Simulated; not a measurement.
# Co2Sb2S2, r2SCAN: a self-consistent calculation at fixed positions

Program: an electronic-structure code (development build), plane waves with its own PAW datasets. The cell is disordered. It was generated, and needn't be a real material.

## Input

Lengths are in Å, energies in eV and positions fractional. Keys for the starting density, mixing and convergence are left out.

```yaml
crystal:
  lattice:
    - [4.412873, -0.506445, -0.756443]
    - [-0.099581, 4.580536, 0.426529]
    - [0.015689, -0.01621, 5.122242]
  atoms:
    - { symbol: Co, position: [0.890801, 0.012284, 0.477894], spin: 3.0 }
    - { symbol: Co, position: [0.638805, 0.836003, 0.905243], spin: 3.0 }
    - { symbol: Sb, position: [0.573717, 0.45976, 0.512892] }
    - { symbol: Sb, position: [0.216319, 0.113815, 0.068241] }
    - { symbol: S, position: [0.0909, 0.612543, 0.831631] }
    - { symbol: S, position: [0.053369, 0.592433, 0.287596] }
kpoints:
  mp_grid: { grid: [4, 4, 4], shift: [0.5, 0.0, 0.0] }
magnetization:
  spin_polarized: true
scf:
  occupations: { method: fermi_dirac }
hamiltonian:
  pseudopotentials: { kind: paw }
  xc: r2scan
basis:
  ecutwfc: 500
```

## Result

- Free energy: -25068.2088 eV per cell, -4178.0348 eV per atom (its zero depends on the PAW datasets)
- Energy extrapolated to zero smearing: -25068.1450 eV per cell
- Valence electrons: 76
- k-points at the start of the run: 32
- Spin: collinear
- Total spin moment of the cell: about 3.3 μB

Electrons near each atom are the smooth valence density's integral over a sphere (radii in Å: Co 1.39, Sb 1.40, S 1.32). The spheres may overlap, only waves up to 11 Å⁻¹ are summed, and the values aren't ionic charges. The spin moments are the program's own, from other spheres that don't overlap.

| Atom | Electrons | Spin moment, μB |
|---|---|---|
| Co 1 | 16.40 | 1.68 |
| Co 2 | 16.39 | 1.73 |
| Sb 3 | 13.20 | -0.01 |
| Sb 4 | 13.20 | -0.01 |
| S 5 | 5.55 | 0.05 |
| S 6 | 5.56 | 0.02 |

Long-wave Fourier components of the smooth valence density, as the integral over the cell of the density times exp(-iG·r), in electrons:

| h k l | d, Å | Re | Im |
|---|---|---|---|
| 0 0 1 | 5.041 | -2.39 | 1.91 |
| 0 1 0 | 4.540 | 13.2 | 5.98 |
| 1 0 0 | 4.403 | 1.30 | 10.9 |
| 1 0 -1 | 3.602 | 2.56 | -5.42 |
| 0 1 1 | 3.491 | -1.01 | 6.30 |
| 1 -1 0 | 3.401 | 22.9 | 8.45 |
| 0 1 -1 | 3.267 | 16.7 | 8.81 |
| 1 0 1 | 3.090 | -14.2 | -20.5 |
| 1 -1 -1 | 3.069 | 1.04 | 3.36 |
| 1 1 0 | 2.965 | -0.01 | 0.17 |
| 1 1 -1 | 2.626 | -29.2 | -7.31 |
| 1 -1 1 | 2.622 | -12.8 | 0.98 |
| 0 0 2 | 2.521 | 25.0 | 9.20 |
| 1 1 1 | 2.491 | -29.8 | -16.6 |

This state isn't known to be the ground state.
